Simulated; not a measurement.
# F8TaK3, PBE: a self-consistent calculation at fixed positions

Program: an electronic-structure code (development build), plane waves with its own PAW datasets. The cell is a known structure type with other elements put in, then strained and with its atoms displaced. It was generated, and needn't be a real material.

## Input

Lengths are in Å, energies in eV and positions fractional. Keys for the starting density, mixing and convergence are left out.

```yaml
crystal:
  lattice:
    - [-3.534567, 3.534581, 4.019033]
    - [3.485086, -3.520565, 3.963482]
    - [3.49297, 3.478968, -4.00677]
  atoms:
    - { symbol: F, position: [0.357331, 0.320325, 0.29284] }
    - { symbol: F, position: [0.657862, 0.94442, 0.007075] }
    - { symbol: F, position: [0.079007, 0.089116, 0.754634] }
    - { symbol: F, position: [0.941841, 0.660055, 0.021303] }
    - { symbol: Ta, position: [0.984476, 0.970025, 0.974365] }
    - { symbol: K, position: [0.528549, 0.498411, 0.012329] }
    - { symbol: F, position: [0.257338, 0.274747, 0.407951] }
    - { symbol: F, position: [0.75151, 0.168854, 0.018473] }
    - { symbol: F, position: [0.828005, 0.856855, 0.569978] }
    - { symbol: F, position: [0.163697, 0.722764, 0.981947] }
    - { symbol: K, position: [0.750876, 0.260319, 0.511295] }
    - { symbol: K, position: [0.247221, 0.7742, 0.527315] }
kpoints:
  mp_grid: { grid: [4, 4, 4], shift: [0.0, 0.5, 0.5] }
magnetization:
  spin_polarized: false
scf:
  occupations: { method: cold, width: 0.0121 }
  lower_state_search: "off"
hamiltonian:
  pseudopotentials: { kind: paw }
  xc: pbe
basis:
  ecutwfc: 420
```

## Result

- Free energy: -20991.5642 eV per cell, -1749.2970 eV per atom (its zero depends on the PAW datasets)
- Energy extrapolated to zero smearing: -20991.5639 eV per cell
- Valence electrons: 96
- k-points at the start of the run: 32
- Spin: not polarised

Electrons near each atom are the smooth valence density's integral over a sphere (radii in Å: F 0.96, Ta 1.40, K 1.40). The spheres may overlap, only waves up to 11 Å⁻¹ are summed, and the values aren't ionic charges.

| Atom | Electrons |
|---|---|
| F 1 | 7.27 |
| F 2 | 6.98 |
| F 3 | 6.91 |
| F 4 | 6.86 |
| Ta 5 | 11.32 |
| K 6 | 7.88 |
| F 7 | 7.26 |
| F 8 | 6.97 |
| F 9 | 6.88 |
| F 10 | 6.83 |
| K 11 | 7.84 |
| K 12 | 7.83 |

Long-wave Fourier components of the smooth valence density, as its integral over the cell times exp(-iG·r), in electrons:

| h k l | d, Å | Re | Im |
|---|---|---|---|
| 1 0 -1 | 5.286 | 12.1 | -0.89 |
| 1 0 0 | 5.277 | 13.5 | 2.30 |
| 0 1 -1 | 5.260 | 13.7 | 0.05 |
| 0 1 0 | 5.221 | 13.5 | -0.02 |
| 1 -1 0 | 4.976 | 13.6 | -2.15 |
| 0 0 1 | 4.917 | 15.9 | 1.22 |
| 1 1 -1 | 3.991 | 0.92 | -1.76 |
| 1 -1 1 | 3.507 | -1.50 | -1.43 |
| 1 -1 -1 | 3.489 | 1.41 | -0.38 |
| 2 0 -1 | 3.131 | 14.7 | -17.5 |
| 1 1 -2 | 3.108 | 16.5 | 20.6 |
| 0 2 -1 | 3.096 | 15.4 | -22.1 |
| 1 1 0 | 3.089 | 14.8 | 18.7 |
| 2 -1 0 | 2.937 | -5.97 | -14.4 |

This state isn't known to be the ground state.
